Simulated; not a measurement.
# Si4Nb4Ir4, r2SCAN: a self-consistent calculation at fixed positions

Program: an electronic-structure code (development build), plane waves with its own PAW datasets. The cell is strained, with displaced atoms. It was generated, and needn't be a real material.

## Input

Lengths are in Å, energies in eV and positions fractional. Keys for the starting density, mixing and convergence are left out.

```yaml
crystal:
  lattice:
    - [6.653654, -0.046203, 0.12264]
    - [-0.027341, 3.911491, -0.061689]
    - [0.139169, -0.118297, 7.380563]
  atoms:
    - { symbol: Si, position: [0.746634, 0.302305, 0.354135] }
    - { symbol: Si, position: [0.805409, 0.693608, 0.836362] }
    - { symbol: Si, position: [0.231999, 0.185668, 0.120069] }
    - { symbol: Si, position: [0.212932, 0.70169, 0.627295] }
    - { symbol: Nb, position: [0.984031, 0.240246, 0.698796] }
    - { symbol: Nb, position: [0.51192, 0.811403, 0.212179] }
    - { symbol: Nb, position: [0.46335, 0.22006, 0.859728] }
    - { symbol: Nb, position: [0.035881, 0.719706, 0.305393] }
    - { symbol: Ir, position: [0.332733, 0.227724, 0.43699] }
    - { symbol: Ir, position: [0.143034, 0.700723, 0.954916] }
    - { symbol: Ir, position: [0.833044, 0.187289, 0.015298] }
    - { symbol: Ir, position: [0.641806, 0.791869, 0.518961] }
kpoints:
  mp_grid: { grid: [3, 5, 3], shift: [0.5, 0.5, 0.5] }
magnetization:
  spin_polarized: false
scf:
  occupations: { method: fermi_dirac }
  lower_state_search: "off"
hamiltonian:
  pseudopotentials: { kind: paw }
  xc: r2scan
basis:
  ecutwfc: 500
```

## Result

- Free energy: -68610.6285 eV per cell, -5717.5524 eV per atom (its zero depends on the PAW datasets)
- Energy extrapolated to zero smearing: -68610.5122 eV per cell
- Valence electrons: 136
- k-points at the start of the run: 23
- Spin: not polarised

Electrons near each atom are the smooth valence density's integral over a sphere (radii in Å: Si 1.40, Nb 1.40, Ir 1.40). The spheres may overlap, only waves up to 11 Å⁻¹ are summed, and the values aren't ionic charges.

| Atom | Electrons |
|---|---|
| Si 1 | 3.90 |
| Si 2 | 4.17 |
| Si 3 | 4.26 |
| Si 4 | 3.89 |
| Nb 5 | 11.66 |
| Nb 6 | 11.48 |
| Nb 7 | 11.17 |
| Nb 8 | 11.33 |
| Ir 9 | 16.22 |
| Ir 10 | 16.44 |
| Ir 11 | 16.34 |
| Ir 12 | 16.21 |

Long-wave Fourier components of the smooth valence density, as the integral over the cell of the density times exp(-iG·r), in electrons:

| h k l | d, Å | Re | Im |
|---|---|---|---|
| 0 0 1 | 7.374 | 2.87 | -3.18 |
| 1 0 0 | 6.650 | 2.00 | -3.27 |
| 1 0 1 | 5.032 | 13.1 | 7.60 |
| 1 0 -1 | 4.850 | 17.6 | -6.13 |
| 0 1 0 | 3.910 | 8.59 | -0.56 |
| 0 0 2 | 3.687 | 18.5 | 14.2 |
| 0 1 -1 | 3.500 | -14.1 | -1.93 |
| 0 1 1 | 3.410 | 12.8 | -6.67 |
| 1 -1 0 | 3.390 | -7.70 | 5.57 |
| 1 1 0 | 3.351 | -8.48 | 7.20 |
| 2 0 0 | 3.325 | 7.22 | -2.12 |
| 1 0 2 | 3.276 | 10.0 | -0.05 |
| 1 0 -2 | 3.175 | -16.2 | 6.24 |
| 1 -1 1 | 3.135 | -28.2 | -1.06 |

This state isn't known to be the ground state.
